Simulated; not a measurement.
# S2Hg8Fe2, PBE: a self-consistent calculation at fixed positions

Program: an electronic-structure code (development build), plane waves with its own PAW datasets. The cell is a known structure type with other elements put in, then strained and with its atoms displaced. It was generated, and needn't be a real material.

## Input

Lengths are in Å, energies in eV and positions fractional. Keys for the starting density, mixing and convergence are left out.

```yaml
crystal:
  lattice:
    - [3.177642, 5.020174, -0.013422]
    - [3.257551, -5.072484, -0.107242]
    - [0.156884, -0.07985, -8.55389]
  atoms:
    - { symbol: S, position: [0.347153, 0.642112, 0.750935] }
    - { symbol: S, position: [0.637353, 0.365914, 0.260588] }
    - { symbol: Hg, position: [0.238789, 0.767081, 0.95465] }
    - { symbol: Hg, position: [0.76189, 0.28826, 0.437339] }
    - { symbol: Hg, position: [0.772462, 0.270379, 0.060588] }
    - { symbol: Hg, position: [0.247258, 0.741055, 0.568815] }
    - { symbol: Fe, position: [0.028614, 0.014773, 0.985317] }
    - { symbol: Fe, position: [0.013231, 0.012365, 0.493153] }
    - { symbol: Hg, position: [0.71929, 0.772925, 0.744758] }
    - { symbol: Hg, position: [0.308277, 0.225591, 0.243266] }
    - { symbol: Hg, position: [0.750099, 0.708423, 0.23876] }
    - { symbol: Hg, position: [0.217611, 0.295353, 0.737363] }
kpoints:
  mp_grid: { grid: [4, 4, 2], shift: [0.0, 0.5, 0.0] }
magnetization:
  spin_polarized: false
scf:
  occupations: { method: fermi_dirac, width: 0.0204 }
  lower_state_search: "off"
hamiltonian:
  pseudopotentials: { kind: paw }
  xc: pbe
basis:
  ecutwfc: 420
```

## Result

- Free energy: -121238.6306 eV per cell, -10103.2192 eV per atom (its zero depends on the PAW datasets)
- Energy extrapolated to zero smearing: -121238.6195 eV per cell
- Valence electrons: 204
- k-points at the start of the run: 16
- Spin: not polarised

Electrons near each atom are the smooth valence density's integral over a sphere (radii in Å: S 1.32, Hg 1.40, Fe 1.40). The spheres may overlap, only waves up to 11 Å⁻¹ are summed, and the values aren't ionic charges.

| Atom | Electrons |
|---|---|
| S 1 | 8.42 |
| S 2 | 9.71 |
| Hg 3 | 18.95 |
| Hg 4 | 19.32 |
| Hg 5 | 18.91 |
| Hg 6 | 19.31 |
| Fe 7 | 15.63 |
| Fe 8 | 15.44 |
| Hg 9 | 19.00 |
| Hg 10 | 19.42 |
| Hg 11 | 19.18 |
| Hg 12 | 19.21 |

Long-wave Fourier components of the smooth valence density, as its integral over the cell times exp(-iG·r), in electrons:

| h k l | d, Å | Re | Im |
|---|---|---|---|
| 0 0 1 | 8.548 | 0.75 | -0.24 |
| 0 1 0 | 5.462 | 13.2 | -1.61 |
| 1 0 0 | 5.386 | 22.1 | -2.98 |
| 1 -1 0 | 5.045 | 21.0 | -5.52 |
| 0 1 1 | 4.691 | -26.2 | 4.21 |
| 1 0 1 | 4.601 | 32.3 | 4.89 |
| 0 1 -1 | 4.519 | 34.3 | -1.12 |
| 1 0 -1 | 4.514 | -29.3 | -7.04 |
| 1 -1 -1 | 4.380 | 31.6 | -3.70 |
| 1 -1 1 | 4.311 | -33.2 | -1.95 |
| 0 0 2 | 4.274 | 2.52 | -5.95 |
| 0 1 2 | 3.435 | 32.1 | 2.83 |
| 1 0 2 | 3.383 | 32.1 | -2.08 |
| 1 0 -2 | 3.314 | 38.6 | -7.65 |

This state isn't known to be the ground state.
